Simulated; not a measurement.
# Ge4Pd4, PBE: a self-consistent calculation at fixed positions

Program: an electronic-structure code (development build), plane waves with its own PAW datasets. The cell is strained, with displaced atoms. It was generated, and needn't be a real material.

## Input

Lengths are in Å, energies in eV and positions fractional. Keys for the starting density, mixing and convergence are left out.

```yaml
crystal:
  lattice:
    - [5.853488, -0.004007, 0.001816]
    - [-0.002412, 3.505561, -0.017232]
    - [0.001966, -0.030984, 6.310644]
  atoms:
    - { symbol: Ge, position: [0.191663, 0.268624, 0.575297] }
    - { symbol: Ge, position: [0.324221, 0.720729, 0.080003] }
    - { symbol: Ge, position: [0.706023, 0.305591, 0.937785] }
    - { symbol: Ge, position: [0.844945, 0.790762, 0.404388] }
    - { symbol: Pd, position: [0.019155, 0.268248, 0.183206], spin: 1, spin_axis: [0.59693, 0.27227, -0.75468] }
    - { symbol: Pd, position: [0.483623, 0.731973, 0.670862], spin: 1, spin_axis: [-0.66161, 0.65858, -0.35853] }
    - { symbol: Pd, position: [0.516439, 0.242337, 0.327683], spin: 1, spin_axis: [-0.09358, 0.60313, 0.79213] }
    - { symbol: Pd, position: [0.974558, 0.70555, 0.802525], spin: 1, spin_axis: [0.35803, -0.92871, 0.09649] }
kpoints:
  mp_grid: { grid: [3, 5, 3], shift: [0.5, 0.0, 0.5] }
magnetization:
  noncollinear: true
  spin_orbit: false
scf:
  occupations: { method: fermi_dirac, width: 0.0976 }
hamiltonian:
  pseudopotentials: { kind: paw }
  xc: pbe
basis:
  ecutwfc: 420
```

## Result

- Free energy: -45074.0121 eV per cell, -5634.2515 eV per atom (its zero depends on the PAW datasets)
- Energy extrapolated to zero smearing: -45073.9737 eV per cell
- Valence electrons: 128
- k-points at the start of the run: 45
- Spin: spinor wavefunctions, with every site's spin moment under 0.01 μB

Electrons near each atom are the smooth valence density's integral over a sphere (radii in Å: Ge 1.40, Pd 1.40). The spheres may overlap, only waves up to 11 Å⁻¹ are summed, and the values aren't ionic charges.

| Atom | Electrons |
|---|---|
| Ge 1 | 13.16 |
| Ge 2 | 12.95 |
| Ge 3 | 13.15 |
| Ge 4 | 13.06 |
| Pd 5 | 17.63 |
| Pd 6 | 17.43 |
| Pd 7 | 17.50 |
| Pd 8 | 17.53 |

Long-wave Fourier components of the smooth valence density, as its integral over the cell times exp(-iG·r), in electrons:

| h k l | d, Å | Re | Im |
|---|---|---|---|
| 0 0 1 | 6.310 | -2.41 | -2.17 |
| 1 0 0 | 5.854 | 2.27 | 0.17 |
| 1 0 1 | 4.293 | 7.68 | 2.93 |
| 1 0 -1 | 4.290 | 7.76 | 2.96 |
| 0 1 0 | 3.505 | -10.0 | -0.32 |
| 0 0 2 | 3.155 | -9.33 | -1.89 |
| 0 1 -1 | 3.077 | 17.6 | 5.52 |
| 0 1 1 | 3.052 | -31.2 | -6.29 |
| 1 -1 0 | 3.009 | -0.87 | 1.67 |
| 1 1 0 | 3.006 | -1.36 | 0.94 |
| 2 0 0 | 2.927 | 20.0 | 6.06 |
| 1 0 2 | 2.778 | -35.1 | 1.61 |
| 1 0 -2 | 2.777 | 27.1 | -3.44 |
| 1 -1 1 | 2.725 | -24.9 | -0.84 |

This state isn't known to be the ground state.
